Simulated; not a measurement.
# Mo2O6C2H2, r2SCAN: a self-consistent calculation at fixed positions

Program: an electronic-structure code (development build), plane waves with its own PAW datasets. The cell is a known structure type with other elements put in, at an estimated volume. It was generated, and needn't be a real material.

## Input

Lengths are in Å, energies in eV and positions fractional. Keys for the starting density, mixing and convergence are left out.

```yaml
crystal:
  lattice:
    - [-0.24365984, 5.07653546, 0.0]
    - [6.40227518, 2.53826722, 0.0]
    - [0.84414837, 0.00072512, -3.36167964]
  atoms:
    - { symbol: Mo, position: [0.32784, 0.32442, 0.70458] }
    - { symbol: Mo, position: [0.67216, 0.67558, 0.29542] }
    - { symbol: O, position: [0.80039, 0.37622, 0.9043] }
    - { symbol: O, position: [0.19961, 0.62378, 0.0957] }
    - { symbol: O, position: [0.71836, 0.15088, 0.2702] }
    - { symbol: O, position: [0.28164, 0.84912, 0.7298] }
    - { symbol: O, position: [0.10068, 0.15664, 0.2655] }
    - { symbol: O, position: [0.89932, 0.84336, 0.7345] }
    - { symbol: C, position: [0.8801, 0.232, 0.138] }
    - { symbol: C, position: [0.1199, 0.768, 0.862] }
    - { symbol: H, position: [0.808599, 0.044301, 0.45357] }
    - { symbol: H, position: [0.191401, 0.955699, 0.54643] }
kpoints:
  mp_grid: { grid: [4, 3, 5], shift: [0.0, 0.0, 0.0] }
magnetization:
  spin_polarized: false
scf:
  occupations: { method: gaussian, width: 0.0721 }
  lower_state_search: "off"
hamiltonian:
  pseudopotentials: { kind: paw }
  xc: r2scan
basis:
  ecutwfc: 500
```

## Result

- Free energy: -13857.5041 eV per cell, -1154.7920 eV per atom (its zero depends on the PAW datasets)
- Energy extrapolated to zero smearing: -13857.4950 eV per cell
- Valence electrons: 74
- k-points at the start of the run: 31
- Spin: not polarised

Electrons near each atom are the smooth valence density's integral over a sphere (radii in Å: Mo 1.40, O 0.95, C 1.06, H 0.66). The spheres may overlap, only waves up to 11 Å⁻¹ are summed, and the values aren't ionic charges.

| Atom | Electrons |
|---|---|
| Mo 1 | 12.23 |
| Mo 2 | 12.23 |
| O 3 | 6.37 |
| O 4 | 6.37 |
| O 5 | 6.51 |
| O 6 | 6.51 |
| O 7 | 6.39 |
| O 8 | 6.39 |
| C 9 | 8.42 |
| C 10 | 8.42 |
| H 11 | 1.52 |
| H 12 | 1.52 |

Long-wave Fourier components of the smooth valence density, as its integral over the cell times exp(-iG·r), in electrons:

| h k l | d, Å | Re | Im |
|---|---|---|---|
| 0 1 0 | 6.321 | -3.78 | 0.00 |
| 1 0 0 | 4.789 | 4.54 | 0.00 |
| 1 1 0 | 4.637 | 4.41 | 0.00 |
| 0 0 1 | 3.362 | 2.59 | 0.00 |
| 0 1 1 | 3.322 | -5.91 | 0.00 |
| 1 -1 0 | 3.319 | 6.18 | 0.00 |
| 1 2 0 | 3.171 | 6.95 | 0.00 |
| 0 2 0 | 3.160 | -19.1 | 0.00 |
| 1 0 -1 | 2.879 | -8.39 | 0.00 |
| 1 1 1 | 2.845 | -5.07 | 0.00 |
| 0 1 -1 | 2.708 | -3.43 | 0.00 |
| 0 2 1 | 2.646 | -31.3 | 0.00 |
| 1 0 1 | 2.640 | 17.2 | 0.00 |
| 1 -1 -1 | 2.627 | -22.1 | 0.00 |

This state isn't known to be the ground state.
